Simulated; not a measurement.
# Te4Au2Cl2, r2SCAN: a self-consistent calculation at fixed positions

Program: an electronic-structure code (development build), plane waves with its own PAW datasets. The cell is strained, with displaced atoms. It was generated, and needn't be a real material.

## Input

Lengths are in Å, energies in eV and positions fractional. Keys for the starting density, mixing and convergence are left out.

```yaml
crystal:
  lattice:
    - [3.888815, 0.004032, 0.033194]
    - [1.938456, -5.79831, 0.029675]
    - [-0.072441, 0.019336, -8.657757]
  atoms:
    - { symbol: Te, position: [0.688323, 0.759675, 0.943596] }
    - { symbol: Te, position: [0.410902, 0.209287, 0.445231] }
    - { symbol: Te, position: [0.391003, 0.199155, 0.053543] }
    - { symbol: Te, position: [0.539654, 0.800875, 0.574712] }
    - { symbol: Au, position: [0.050363, 0.819386, 0.737668] }
    - { symbol: Au, position: [0.893607, 0.185953, 0.242128] }
    - { symbol: Cl, position: [0.829111, 0.347867, 0.800045] }
    - { symbol: Cl, position: [0.214876, 0.651588, 0.276298] }
kpoints:
  mp_grid: { grid: [5, 3, 2], shift: [0.5, 0.5, 0.5] }
magnetization:
  spin_polarized: false
scf:
  occupations: { method: fermi_dirac }
  lower_state_search: "off"
hamiltonian:
  pseudopotentials: { kind: paw }
  xc: r2scan
basis:
  ecutwfc: 500
```

## Result

- Free energy: -56473.2457 eV per cell, -7059.1557 eV per atom (its zero depends on the PAW datasets)
- Energy extrapolated to zero smearing: -56473.2298 eV per cell
- Valence electrons: 116
- k-points at the start of the run: 15
- Spin: not polarised

Electrons near each atom are the smooth valence density's integral over a sphere (radii in Å: Te 1.40, Au 1.40, Cl 1.28). The spheres may overlap, only waves up to 11 Å⁻¹ are summed, and the values aren't ionic charges.

| Atom | Electrons |
|---|---|
| Te 1 | 14.22 |
| Te 2 | 14.19 |
| Te 3 | 14.23 |
| Te 4 | 14.42 |
| Au 5 | 18.37 |
| Au 6 | 18.12 |
| Cl 7 | 6.24 |
| Cl 8 | 6.19 |

Long-wave Fourier components of the smooth valence density, as its integral over the cell times exp(-iG·r), in electrons:

| h k l | d, Å | Re | Im |
|---|---|---|---|
| 0 0 1 | 8.657 | 1.15 | 1.63 |
| 0 1 0 | 5.800 | 19.2 | 0.18 |
| 0 1 -1 | 4.829 | 34.7 | -2.85 |
| 0 1 1 | 4.809 | -40.1 | -2.31 |
| 0 0 2 | 4.328 | -3.66 | -0.88 |
| 1 0 0 | 3.689 | -5.63 | 3.86 |
| 1 1 0 | 3.684 | -7.10 | 3.40 |
| 0 1 -2 | 3.477 | -2.25 | 4.15 |
| 0 1 2 | 3.462 | 3.68 | -8.16 |
| 1 0 -1 | 3.412 | 9.72 | 5.35 |
| 1 1 -1 | 3.412 | -5.48 | 4.57 |
| 1 0 1 | 3.376 | 2.11 | 10.8 |
| 1 1 1 | 3.369 | -5.09 | -3.44 |
| 0 2 0 | 2.900 | -49.0 | -2.83 |

This state isn't known to be the ground state.
